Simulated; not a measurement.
# N, PBE: a self-consistent calculation at fixed positions

Program: an electronic-structure code (development build), plane waves with its own PAW datasets. The system is an isolated atom, molecule or cluster in a periodic box.

## Input

Lengths are in Å, energies in eV and positions fractional. Keys for the starting density, mixing and convergence are left out.

```yaml
crystal:
  lattice:
    - [9.450306, 0.0, 0.0]
    - [0.0, 8.960515, 0.0]
    - [0.0, 0.0, 8.854101]
  atoms:
    - { symbol: "N", position: [0.5, 0.5, 0.5], spin: 3.0 }
kpoints:
  mp_grid: { grid: [1, 1, 1], shift: [0.0, 0.0, 0.0] }
magnetization:
  spin_polarized: true
scf:
  occupations: { method: fermi_dirac }
hamiltonian:
  pseudopotentials: { kind: paw }
  xc: pbe
basis:
  ecutwfc: 420
```

## Result

- Free energy: -378.7296 eV per cell, -378.7296 eV per atom (its zero depends on the PAW datasets)
- Energy extrapolated to zero smearing: -378.7296 eV per cell
- Valence electrons: 5
- k-points at the start of the run: 1
- Spin: collinear
- Total spin moment of the cell: about 3.0 μB

Electrons near each atom are the smooth valence density's integral over a sphere (radii in Å: N 1.02). The spheres may overlap, only waves up to 11 Å⁻¹ are summed, and the values aren't ionic charges. The spin moments are the program's own, from other spheres that don't overlap.

| Atom | Electrons | Spin moment, μB |
|---|---|---|
| N 1 | 4.03 | 3.00 |

Long-wave Fourier components of the smooth valence density, as its integral over the cell times exp(-iG·r), in electrons:

| h k l | d, Å | Re | Im |
|---|---|---|---|
| 1 0 0 | 9.450 | -4.75 | 0.00 |
| 0 1 0 | 8.960 | -4.72 | 0.00 |
| 0 0 1 | 8.854 | -4.72 | 0.00 |
| 1 1 0 | 6.502 | 4.50 | 0.00 |
| 1 -1 0 | 6.502 | 4.50 | 0.00 |
| 1 0 1 | 6.461 | 4.49 | 0.00 |
| 1 0 -1 | 6.461 | 4.49 | 0.00 |
| 0 1 1 | 6.298 | 4.47 | 0.00 |
| 0 1 -1 | 6.298 | 4.47 | 0.00 |
| 1 1 1 | 5.241 | -4.26 | 0.00 |
| 1 1 -1 | 5.241 | -4.26 | 0.00 |
| 1 -1 1 | 5.241 | -4.26 | 0.00 |
| 1 -1 -1 | 5.241 | -4.26 | 0.00 |
| 2 0 0 | 4.725 | 4.11 | 0.00 |

This state isn't known to be the ground state.
